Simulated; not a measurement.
# Nb6Sc2Pb6, r2SCAN: a self-consistent calculation at fixed positions

Program: an electronic-structure code (development build), plane waves with its own PAW datasets. The cell is a known structure type with other elements put in, at an estimated volume. It was generated, and needn't be a real material.

## Input

Lengths are in Å, energies in eV and positions fractional. Keys for the starting density, mixing and convergence are left out.

```yaml
crystal:
  lattice:
    - [4.22239609, 0.0, 0.0]
    - [-2.11119855, 3.65670893, 0.0]
    - [0.0, 0.0, 21.11323951]
  atoms:
    - { symbol: Nb, position: [0.3333, 0.6667, 0.25] }
    - { symbol: Nb, position: [0.6666, 0.3333, 0.75] }
    - { symbol: Nb, position: [0.3333, 0.6667, 0.5876] }
    - { symbol: Nb, position: [0.6666, 0.3333, 0.0876] }
    - { symbol: Nb, position: [0.3333, 0.6667, 0.9124] }
    - { symbol: Nb, position: [0.6667, 0.3334, 0.4124] }
    - { symbol: Sc, position: [0.0, 0.0, 0.0] }
    - { symbol: Sc, position: [0.0, 0.0, 0.5] }
    - { symbol: Pb, position: [0.3333, 0.6667, 0.1293] }
    - { symbol: Pb, position: [0.6666, 0.3333, 0.6293] }
    - { symbol: Pb, position: [0.3333, 0.6667, 0.3707] }
    - { symbol: Pb, position: [0.6667, 0.3334, 0.8707] }
    - { symbol: Pb, position: [0.3333, 0.6667, 0.75] }
    - { symbol: Pb, position: [0.6666, 0.3333, 0.25] }
kpoints:
  mp_grid: { grid: [5, 5, 1], shift: [0.0, 0.0, 0.0] }
magnetization:
  spin_polarized: false
scf:
  occupations: { method: fermi_dirac }
  lower_state_search: "off"
hamiltonian:
  pseudopotentials: { kind: paw }
  xc: r2scan
basis:
  ecutwfc: 500
```

## Result

- Free energy: -103164.6556 eV per cell, -7368.9040 eV per atom (its zero depends on the PAW datasets)
- Energy extrapolated to zero smearing: -103164.3567 eV per cell
- Valence electrons: 184
- k-points at the start of the run: 13
- Spin: not polarised

Electrons near each atom are the smooth valence density's integral over a sphere (radii in Å: Nb 1.40, Sc 1.40, Pb 1.40). The spheres may overlap, only waves up to 11 Å⁻¹ are summed, and the values aren't ionic charges.

| Atom | Electrons |
|---|---|
| Nb 1 | 12.05 |
| Nb 2 | 12.05 |
| Nb 3 | 11.47 |
| Nb 4 | 11.47 |
| Nb 5 | 11.47 |
| Nb 6 | 11.47 |
| Sc 7 | 9.46 |
| Sc 8 | 9.46 |
| Pb 9 | 12.60 |
| Pb 10 | 12.60 |
| Pb 11 | 12.60 |
| Pb 12 | 12.60 |
| Pb 13 | 12.73 |
| Pb 14 | 12.73 |

Long-wave Fourier components of the smooth valence density, as its integral over the cell times exp(-iG·r), in electrons:

| h k l | d, Å | Re | Im |
|---|---|---|---|
| 0 0 2 | 10.557 | -10.8 | 0.00 |
| 0 0 4 | 5.278 | -7.77 | 0.00 |
| 0 1 0 | 3.657 | -36.9 | 0.01 |
| 1 -1 0 | 3.657 | -36.9 | -0.02 |
| 1 0 0 | 3.657 | -36.9 | -0.01 |
| 0 1 1 | 3.603 | 6.52 | 0.00 |
| 0 1 -1 | 3.603 | -6.52 | 0.00 |
| 1 -1 1 | 3.603 | 6.52 | 0.00 |
| 1 -1 -1 | 3.603 | -6.52 | 0.00 |
| 1 0 1 | 3.603 | -6.52 | 0.00 |
| 1 0 -1 | 3.603 | 6.52 | 0.00 |
| 0 0 6 | 3.519 | -45.1 | 0.00 |
| 0 1 2 | 3.455 | 24.2 | -0.01 |
| 0 1 -2 | 3.455 | 24.2 | 0.01 |

This state isn't known to be the ground state.
